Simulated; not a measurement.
# SH5, a composed functional: a self-consistent calculation at fixed positions

Program: an electronic-structure code (development build), plane waves with its own PAW datasets. The system is an isolated atom, molecule or cluster in a periodic box.

## Input

Lengths are in Å, energies in eV and positions fractional. Keys for the starting density, mixing and convergence are left out.

```yaml
crystal:
  lattice:
    - [11.64837, 0.0, 0.0]
    - [0.0, 11.64837, 0.0]
    - [0.0, 0.0, 11.64837]
  atoms:
    - { symbol: S, position: [0.5, 0.5, 0.5] }
    - { symbol: H, position: [0.615915644, 0.5, 0.5] }
    - { symbol: H, position: [0.442042178, 0.600385892, 0.5] }
    - { symbol: H, position: [0.442042178, 0.399614108, 0.5] }
    - { symbol: H, position: [0.5, 0.5, 0.615915644] }
    - { symbol: H, position: [0.5, 0.5, 0.384084356] }
kpoints:
  mp_grid: { grid: [1, 1, 1], shift: [0, 0, 0] }
magnetization:
  spin_polarized: false
scf:
  occupations: { method: fermi_dirac, width: 0.0348 }
hamiltonian:
  pseudopotentials: { kind: paw }
  xc:
    exchange: pbe
    correlation: pbe
    exx: { coeff: 0.457, omega: 0.301 }
basis:
  ecutwfc: 420
```

## Result

- Free energy: -976.2320 eV per cell, -162.7053 eV per atom (its zero depends on the PAW datasets)
- Valence electrons: 11
- k-points at the start of the run: 1
- Spin: not polarised

Electrons near each atom are the smooth valence density's integral over a sphere (radii in Å: S 1.32, H 0.66). The spheres may overlap, only waves up to 11 Å⁻¹ are summed, and the values aren't ionic charges.

| Atom | Electrons |
|---|---|
| S 1 | 6.51 |
| H 2 | 0.77 |
| H 3 | 0.77 |
| H 4 | 0.77 |
| H 5 | 0.85 |
| H 6 | 0.85 |

Long-wave Fourier components of the smooth valence density, as its integral over the cell times exp(-iG·r), in electrons:

| h k l | d, Å | Re | Im |
|---|---|---|---|
| 0 0 1 | 11.648 | -9.80 | 0.00 |
| 0 1 0 | 11.648 | -10.0 | 0.00 |
| 1 0 0 | 11.648 | -10.0 | -0.05 |
| 0 1 1 | 8.237 | 8.94 | 0.00 |
| 0 1 -1 | 8.237 | 8.94 | 0.00 |
| 1 0 1 | 8.237 | 8.94 | 0.05 |
| 1 0 -1 | 8.237 | 8.94 | 0.05 |
| 1 1 0 | 8.237 | 9.15 | -0.09 |
| 1 -1 0 | 8.237 | 9.15 | -0.09 |
| 1 1 1 | 6.725 | -8.19 | 0.09 |
| 1 1 -1 | 6.725 | -8.19 | 0.09 |
| 1 -1 1 | 6.725 | -8.19 | 0.09 |
| 1 -1 -1 | 6.725 | -8.19 | 0.09 |
| 0 0 2 | 5.824 | 7.19 | 0.00 |

This state isn't known to be the ground state.
